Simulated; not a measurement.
# K3AsF6, LDA: a self-consistent calculation at fixed positions

Program: an electronic-structure code (development build), plane waves with its own PAW datasets. The cell is a known structure type with other elements put in, then strained and with its atoms displaced. It was generated, and needn't be a real material.

## Input

Lengths are in Å, energies in eV and positions fractional. Keys for the starting density, mixing and convergence are left out.

```yaml
crystal:
  lattice:
    - [0.023252, 4.386067, 4.42618]
    - [4.464212, 0.014909, 4.434523]
    - [4.454644, 4.384843, 0.024476]
  atoms:
    - { symbol: K, position: [0.246006, 0.242386, 0.265884] }
    - { symbol: K, position: [0.745176, 0.753738, 0.732006] }
    - { symbol: K, position: [0.018103, 0.002665, 0.989868] }
    - { symbol: As, position: [0.506767, 0.516131, 0.489599] }
    - { symbol: F, position: [0.707867, 0.289011, 0.283132] }
    - { symbol: F, position: [0.30232, 0.707296, 0.269912] }
    - { symbol: F, position: [0.290963, 0.715006, 0.708207] }
    - { symbol: F, position: [0.717926, 0.293378, 0.700911] }
    - { symbol: F, position: [0.286155, 0.277568, 0.710291] }
    - { symbol: F, position: [0.718446, 0.712022, 0.286524] }
kpoints:
  mp_grid: { grid: [4, 4, 4], shift: [0.0, 0.0, 0.0] }
magnetization:
  spin_polarized: false
scf:
  occupations: { method: gaussian, width: 0.027 }
  lower_state_search: "off"
hamiltonian:
  pseudopotentials: { kind: paw }
  xc: lda
basis:
  ecutwfc: 420
```

## Result

- Free energy: -14031.8128 eV per cell, -1403.1813 eV per atom (its zero depends on the PAW datasets)
- Energy extrapolated to zero smearing: -14031.8128 eV per cell
- Valence electrons: 84
- k-points at the start of the run: 36
- Spin: not polarised

Electrons near each atom are the smooth valence density's integral over a sphere (radii in Å: K 1.40, As 1.40, F 0.96). The spheres may overlap, only waves up to 11 Å⁻¹ are summed, and the values aren't ionic charges.

| Atom | Electrons |
|---|---|
| K 1 | 7.77 |
| K 2 | 7.77 |
| K 3 | 7.94 |
| As 4 | 15.50 |
| F 5 | 6.70 |
| F 6 | 6.73 |
| F 7 | 6.73 |
| F 8 | 6.73 |
| F 9 | 6.69 |
| F 10 | 6.75 |

Long-wave Fourier components of the smooth valence density, as its integral over the cell times exp(-iG·r), in electrons:

| h k l | d, Å | Re | Im |
|---|---|---|---|
| 1 1 1 | 5.121 | -12.1 | 0.24 |
| 0 1 0 | 5.098 | -14.0 | 0.99 |
| 1 0 0 | 5.086 | -15.0 | -0.09 |
| 0 0 1 | 5.084 | -15.8 | -0.69 |
| 0 1 1 | 4.448 | 19.5 | 1.17 |
| 1 1 0 | 4.418 | 19.1 | -4.20 |
| 1 0 1 | 4.378 | 19.7 | -0.48 |
| 1 2 1 | 3.146 | 16.3 | -2.02 |
| 1 1 2 | 3.125 | 16.5 | -0.83 |
| 1 0 -1 | 3.123 | 16.7 | -3.01 |
| 2 1 1 | 3.115 | 16.4 | -0.85 |
| 1 -1 0 | 3.115 | 17.4 | 0.16 |
| 0 1 -1 | 3.104 | 16.6 | -1.74 |
| 1 2 2 | 2.685 | -2.57 | 0.78 |

This state isn't known to be the ground state.
